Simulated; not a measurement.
# Ru4Se8Sm2Tl2, PBE: a self-consistent calculation at fixed positions

Program: an electronic-structure code (development build), plane waves with its own PAW datasets. The cell is a stack of two films. It was generated, and needn't be a real material.

## Input

Lengths are in Å, energies in eV and positions fractional. Keys for the starting density, mixing and convergence are left out.

```yaml
crystal:
  lattice:
    - [5.611051, 0.078244, 0.119921]
    - [0.073012, 5.113174, 0.049981]
    - [0.27018, 0.120677, 12.452744]
  atoms:
    - { symbol: Ru, position: [0.143893, 0.051941, 0.448658] }
    - { symbol: Ru, position: [0.641246, 0.054239, 0.151376] }
    - { symbol: Ru, position: [0.61296, 0.553278, 0.449159] }
    - { symbol: Ru, position: [0.171676, 0.537063, 0.157662] }
    - { symbol: Se, position: [0.529951, 0.41618, 0.071551] }
    - { symbol: Se, position: [0.24048, 0.650008, 0.381994] }
    - { symbol: Se, position: [0.013221, 0.14649, 0.214803] }
    - { symbol: Se, position: [0.76543, 0.902223, 0.515215] }
    - { symbol: Se, position: [0.730763, 0.640776, 0.218764] }
    - { symbol: Se, position: [0.040399, 0.410839, 0.522001] }
    - { symbol: Se, position: [0.249582, 0.931815, 0.068382] }
    - { symbol: Se, position: [0.527856, 0.141325, 0.377896] }
    - { symbol: Sm, position: [0.49429, 0.395297, 0.720386] }
    - { symbol: Tl, position: [0.523007, 0.879579, 0.882782] }
    - { symbol: Tl, position: [0.02167, 0.876211, 0.722901] }
    - { symbol: Sm, position: [0.022728, 0.397472, 0.875901] }
kpoints:
  mp_grid: { grid: [3, 4, 2], shift: [0.5, 0.5, 0.5] }
magnetization:
  spin_polarized: false
scf:
  occupations: { method: fermi_dirac }
  lower_state_search: "off"
hamiltonian:
  pseudopotentials: { kind: paw }
  xc: pbe
basis:
  ecutwfc: 420
```

## Result

- Free energy: -106629.5071 eV per cell, -6664.3442 eV per atom (its zero depends on the PAW datasets)
- Energy extrapolated to zero smearing: -106628.5079 eV per cell
- Valence electrons: 250
- k-points at the start of the run: 12
- Spin: not polarised

Electrons near each atom are the smooth valence density's integral over a sphere (radii in Å: Ru 1.40, Se 1.40, Sm 1.40, Tl 1.40). The spheres may overlap, only waves up to 11 Å⁻¹ are summed, and the values aren't ionic charges.

| Atom | Electrons |
|---|---|
| Ru 1 | 15.78 |
| Ru 2 | 15.58 |
| Ru 3 | 15.50 |
| Ru 4 | 15.42 |
| Se 5 | 15.52 |
| Se 6 | 15.44 |
| Se 7 | 15.32 |
| Se 8 | 15.44 |
| Se 9 | 15.18 |
| Se 10 | 15.48 |
| Se 11 | 15.28 |
| Se 12 | 15.27 |
| Sm 13 | 13.65 |
| Tl 14 | 11.33 |
| Tl 15 | 11.31 |
| Sm 16 | 13.68 |

Long-wave Fourier components of the smooth valence density, as its integral over the cell times exp(-iG·r), in electrons:

| h k l | d, Å | Re | Im |
|---|---|---|---|
| 0 0 1 | 12.443 | -15.8 | -50.4 |
| 0 0 2 | 6.221 | 12.6 | -5.36 |
| 1 0 0 | 5.606 | -3.69 | -5.30 |
| 1 0 1 | 5.194 | -13.4 | -1.46 |
| 0 1 0 | 5.111 | -5.03 | -2.58 |
| 1 0 -1 | 5.031 | -12.0 | -14.8 |
| 0 1 1 | 4.759 | -0.56 | -7.89 |
| 0 1 -1 | 4.697 | 0.62 | 1.12 |
| 1 0 2 | 4.256 | 3.13 | -14.4 |
| 0 0 3 | 4.147 | -56.8 | -42.7 |
| 1 0 -2 | 4.079 | -13.7 | -1.14 |
| 0 1 2 | 3.986 | 0.73 | 1.90 |
| 0 1 -2 | 3.914 | 7.70 | 1.86 |
| 1 1 0 | 3.830 | 2.09 | 2.26 |

This state isn't known to be the ground state.
